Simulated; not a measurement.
# Ta2O5, a composed functional: a self-consistent calculation at fixed positions

Program: an electronic-structure code (development build), plane waves with its own PAW datasets. The cell is strained, with displaced atoms. It was generated, and needn't be a real material.

## Input

Lengths are in Å, energies in eV and positions fractional. Keys for the starting density, mixing and convergence are left out.

```yaml
crystal:
  lattice:
    - [2.65040542, 2.3775793, -0.01115023]
    - [2.64704136, -2.37383861, 0.00392072]
    - [1.86119159, 0.01914266, -5.64316173]
  atoms:
    - { symbol: Ta, position: [0.21668601, 0.2749025, 0.702044] }
    - { symbol: Ta, position: [0.79661383, 0.74757664, 0.28215661] }
    - { symbol: O, position: [0.3213055, 0.02631402, 0.07066161] }
    - { symbol: O, position: [0.98636166, 0.63719033, 0.94354881] }
    - { symbol: O, position: [0.80913849, 0.43409842, 0.67493622] }
    - { symbol: O, position: [0.60593699, 0.23955394, 0.32107306] }
    - { symbol: O, position: [0.16801942, 0.8044827, 0.50540763] }
kpoints:
  mp_grid: { grid: [4, 4, 2], shift: [0, 0, 0] }
magnetization:
  spin_polarized: false
scf:
  occupations: { method: fermi_dirac }
hamiltonian:
  pseudopotentials: { kind: paw }
  xc: { preset: r2scan0, exx: 0.345 }
basis:
  ecutwfc: 500
```

## Result

The hybrid ran on the mesh above. Its free energy and density were then corrected to a 5×5×3 mesh, by adding the change that an r2SCAN run showed between the two meshes.

- Free energy: -22715.0299 eV per cell, -3245.0043 eV per atom (its zero depends on the PAW datasets)
- Valence electrons: 56
- k-points at the start of the run: 20
- Spin: not polarised

Electrons near each atom are the smooth valence density's integral over a sphere (radii in Å: Ta 1.40, O 0.95). The spheres may overlap, only waves up to 11 Å⁻¹ are summed, and the values aren't ionic charges.

| Atom | Electrons |
|---|---|
| Ta 1 | 12.62 |
| Ta 2 | 11.50 |
| O 3 | 5.71 |
| O 4 | 5.77 |
| O 5 | 6.34 |
| O 6 | 5.98 |
| O 7 | 5.94 |

Long-wave Fourier components of the smooth valence density, as its integral over the cell times exp(-iG·r), in electrons:

| h k l | d, Å | Re | Im |
|---|---|---|---|
| 0 0 1 | 5.641 | -5.00 | -0.63 |
| 0 1 0 | 3.455 | -2.10 | 0.73 |
| 1 0 0 | 3.453 | 6.72 | -0.95 |
| 1 0 1 | 3.285 | 10.1 | 5.07 |
| 0 1 1 | 3.270 | 10.8 | -6.33 |
| 0 0 2 | 2.820 | -5.05 | -1.98 |
| 0 1 -1 | 2.703 | -5.35 | 8.80 |
| 1 0 -1 | 2.692 | -7.43 | -8.09 |
| 1 1 1 | 2.624 | -1.56 | -2.84 |
| 1 1 0 | 2.514 | -8.63 | 0.64 |
| 1 0 2 | 2.467 | -4.21 | -9.42 |
| 0 1 2 | 2.454 | -0.87 | 7.39 |
| 1 -1 0 | 2.376 | -2.10 | -14.8 |
| 1 1 2 | 2.263 | -3.32 | 2.06 |

This state isn't known to be the ground state.
